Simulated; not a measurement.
# NbCs2F6, a composed functional: a self-consistent calculation at fixed positions

Program: an electronic-structure code (development build), plane waves with its own PAW datasets. The cell is a known structure type with other elements put in, at an estimated volume. It was generated, and needn't be a real material.

## Input

Lengths are in Å, energies in eV and positions fractional. Keys for the starting density, mixing and convergence are left out.

```yaml
crystal:
  lattice:
    - [6.334806, 0.0, 0.0]
    - [-3.167403, 5.486107, 0.0]
    - [0.0, 0.0, 5.102104]
  atoms:
    - { symbol: Nb, position: [0.0, 0.0, 0.0] }
    - { symbol: Cs, position: [0.6667, 0.3333, 0.3072] }
    - { symbol: Cs, position: [0.3333, 0.6667, 0.6928] }
    - { symbol: F, position: [0.144, 0.856, 0.2083] }
    - { symbol: F, position: [0.144, 0.288, 0.2083] }
    - { symbol: F, position: [0.712, 0.856, 0.2083] }
    - { symbol: F, position: [0.856, 0.144, 0.7917] }
    - { symbol: F, position: [0.288, 0.144, 0.7917] }
    - { symbol: F, position: [0.856, 0.712, 0.7917] }
kpoints:
  mp_grid: { grid: [4, 4, 4], shift: [0.0, 0.0, 0.0] }
magnetization:
  spin_polarized: false
scf:
  occupations: { method: fermi_dirac, width: 0.0251 }
  lower_state_search: "off"
hamiltonian:
  pseudopotentials: { kind: paw }
  xc: { exchange: r2scan, correlation: pbe }
basis:
  ecutwfc: 500
```

## Result

- Free energy: -20803.6394 eV per cell, -2311.5155 eV per atom (its zero depends on the PAW datasets)
- Energy extrapolated to zero smearing: -20803.6136 eV per cell
- Valence electrons: 73
- k-points at the start of the run: 24
- Spin: not polarised

Electrons near each atom are the smooth valence density's integral over a sphere (radii in Å: Nb 1.40, Cs 1.40, F 0.96). The spheres may overlap, only waves up to 11 Å⁻¹ are summed, and the values aren't ionic charges.

| Atom | Electrons |
|---|---|
| Nb 1 | 12.56 |
| Cs 2 | 6.70 |
| Cs 3 | 6.70 |
| F 4 | 6.81 |
| F 5 | 6.81 |
| F 6 | 6.81 |
| F 7 | 6.81 |
| F 8 | 6.81 |
| F 9 | 6.81 |

Long-wave Fourier components of the smooth valence density, as its integral over the cell times exp(-iG·r), in electrons:

| h k l | d, Å | Re | Im |
|---|---|---|---|
| 0 1 0 | 5.486 | 17.2 | 0.00 |
| 1 0 0 | 5.486 | 17.2 | 0.00 |
| 1 -1 0 | 5.486 | 17.2 | 0.00 |
| 0 0 1 | 5.102 | 15.8 | 0.00 |
| 0 1 1 | 3.736 | 12.8 | 0.00 |
| 0 1 -1 | 3.736 | 12.6 | 0.00 |
| 1 0 1 | 3.736 | 12.6 | 0.00 |
| 1 0 -1 | 3.736 | 12.8 | 0.00 |
| 1 -1 1 | 3.736 | 12.8 | 0.00 |
| 1 -1 -1 | 3.736 | 12.6 | 0.00 |
| 1 1 0 | 3.167 | 4.31 | 0.00 |
| 1 -2 0 | 3.167 | 4.31 | 0.00 |
| 2 -1 0 | 3.167 | 4.31 | 0.00 |
| 0 2 0 | 2.743 | -10.7 | 0.00 |

This state isn't known to be the ground state.
